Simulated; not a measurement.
# Se2Pd2O6, PBE with spin-orbit coupling: a self-consistent calculation at fixed positions

Program: an electronic-structure code (development build), plane waves with its own PAW datasets. The cell is strained, with displaced atoms. It was generated, and needn't be a real material.

## Input

Lengths are in Å, energies in eV and positions fractional. Keys for the starting density, mixing and convergence are left out.

```yaml
crystal:
  lattice:
    - [4.012579, -0.044726, -0.026244]
    - [-0.073811, 6.606281, -0.000177]
    - [-0.744635, 0.007676, 6.302587]
  atoms:
    - { symbol: Se, position: [0.524374, 0.243415, 0.344589] }
    - { symbol: Se, position: [0.442858, 0.734492, 0.635278] }
    - { symbol: Pd, position: [0.975261, 0.984114, 0.956959] }
    - { symbol: Pd, position: [0.986217, 0.489333, 0.035334] }
    - { symbol: O, position: [0.274899, 0.006872, 0.28348] }
    - { symbol: O, position: [0.755076, 0.526195, 0.708296] }
    - { symbol: O, position: [0.664964, 0.950345, 0.698789] }
    - { symbol: O, position: [0.304052, 0.473743, 0.314932] }
    - { symbol: O, position: [0.73224, 0.25988, 0.052765] }
    - { symbol: O, position: [0.294223, 0.766243, 0.939722] }
kpoints:
  mp_grid: { grid: [5, 3, 3], shift: [0.5, 0.5, 0.0] }
magnetization:
  noncollinear: true
  spin_orbit: true
scf:
  occupations: { method: fermi_dirac, width: 0.1306 }
hamiltonian:
  pseudopotentials: { kind: paw_fr }
  xc: pbe
basis:
  ecutwfc: 420
```

## Result

- Free energy: -28281.5368 eV per cell, -2828.1537 eV per atom (its zero depends on the PAW datasets)
- Energy extrapolated to zero smearing: -28281.5128 eV per cell
- Valence electrons: 104
- k-points at the start of the run: 23
- Spin: spinor wavefunctions, with every site's spin moment under 0.01 μB

Electrons near each atom are the smooth valence density's integral over a sphere (radii in Å: Se 1.40, Pd 1.40, O 0.95). The spheres may overlap, only waves up to 11 Å⁻¹ are summed, and the values aren't ionic charges.

| Atom | Electrons |
|---|---|
| Se 1 | 15.39 |
| Se 2 | 15.57 |
| Pd 3 | 17.37 |
| Pd 4 | 17.50 |
| O 5 | 5.51 |
| O 6 | 5.52 |
| O 7 | 5.76 |
| O 8 | 5.63 |
| O 9 | 5.61 |
| O 10 | 5.52 |

Long-wave Fourier components of the smooth valence density, as its integral over the cell times exp(-iG·r), in electrons:

| h k l | d, Å | Re | Im |
|---|---|---|---|
| 0 1 0 | 6.605 | -0.74 | 1.95 |
| 0 0 1 | 6.298 | 17.7 | 0.04 |
| 0 1 -1 | 4.559 | 29.2 | -6.50 |
| 0 1 1 | 4.557 | -26.7 | 4.05 |
| 1 0 0 | 3.981 | -3.30 | 0.74 |
| 1 0 -1 | 3.571 | 48.2 | 3.52 |
| 1 -1 0 | 3.443 | -13.2 | -0.38 |
| 1 1 0 | 3.377 | 10.5 | -0.65 |
| 0 2 0 | 3.303 | 10.3 | 4.85 |
| 1 0 1 | 3.191 | 26.6 | 6.38 |
| 1 -1 -1 | 3.167 | 12.3 | -4.79 |
| 0 0 2 | 3.149 | 7.76 | 0.80 |
| 1 1 -1 | 3.115 | -12.0 | -4.92 |
| 0 2 -1 | 2.925 | 21.3 | 5.36 |

This state isn't known to be the ground state.
